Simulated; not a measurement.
# ZnP2K4, PBE: a self-consistent calculation at fixed positions

Program: an electronic-structure code (development build), plane waves with its own PAW datasets. The cell is a slab in vacuum. It was generated, and needn't be a real material.

## Input

Lengths are in Å, energies in eV and positions fractional. Keys for the starting density, mixing and convergence are left out.

```yaml
crystal:
  lattice:
    - [5.745722, 0.0, 0.0]
    - [-2.865781, 4.918498, 0.0]
    - [0.0, 0.0, 18.064446]
  atoms:
    - { symbol: Zn, position: [0.880274, 0.099006, 0.154514] }
    - { symbol: P, position: [0.899173, 0.106891, 0.289515] }
    - { symbol: P, position: [0.912648, 0.100449, 0.036697] }
    - { symbol: K, position: [0.230801, 0.772769, 0.233502] }
    - { symbol: K, position: [0.570187, 0.435305, 0.072335] }
    - { symbol: K, position: [0.908471, 0.104555, 0.468668] }
    - { symbol: K, position: [0.571867, 0.408678, 0.340078] }
kpoints:
  mp_grid: { grid: [4, 4, 1], shift: [0.5, 0.0, 0.0] }
magnetization:
  spin_polarized: false
scf:
  occupations: { method: fermi_dirac }
  lower_state_search: "off"
hamiltonian:
  pseudopotentials: { kind: paw }
  xc: pbe
basis:
  ecutwfc: 420
```

## Result

- Free energy: -10982.1821 eV per cell, -1568.8832 eV per atom (its zero depends on the PAW datasets)
- Energy extrapolated to zero smearing: -10982.0905 eV per cell
- Valence electrons: 58
- k-points at the start of the run: 8
- Spin: not polarised

Electrons near each atom are the smooth valence density's integral over a sphere (radii in Å: Zn 1.40, P 1.39, K 1.40). The spheres may overlap, only waves up to 11 Å⁻¹ are summed, and the values aren't ionic charges.

| Atom | Electrons |
|---|---|
| Zn 1 | 11.38 |
| P 2 | 4.27 |
| P 3 | 4.31 |
| K 4 | 7.83 |
| K 5 | 7.82 |
| K 6 | 7.80 |
| K 7 | 7.83 |

Long-wave Fourier components of the smooth valence density, as its integral over the cell times exp(-iG·r), in electrons:

| h k l | d, Å | Re | Im |
|---|---|---|---|
| 0 0 1 | 18.064 | 5.90 | -37.4 |
| 0 0 2 | 9.032 | -3.08 | -7.92 |
| 0 0 3 | 6.021 | -3.85 | -7.31 |
| 1 0 0 | 4.965 | 7.80 | 13.9 |
| 1 -1 0 | 4.958 | 8.06 | 10.7 |
| 0 1 0 | 4.918 | 8.51 | -14.2 |
| 1 0 1 | 4.787 | 4.78 | -1.88 |
| 1 0 -1 | 4.787 | -7.32 | 5.67 |
| 1 -1 1 | 4.781 | 6.23 | -1.65 |
| 1 -1 -1 | 4.781 | -3.35 | 1.82 |
| 0 1 1 | 4.746 | -6.87 | -5.22 |
| 0 1 -1 | 4.746 | 5.05 | 4.21 |
| 0 0 4 | 4.516 | 1.25 | -3.21 |
| 1 0 2 | 4.351 | 3.64 | 1.96 |

This state isn't known to be the ground state.
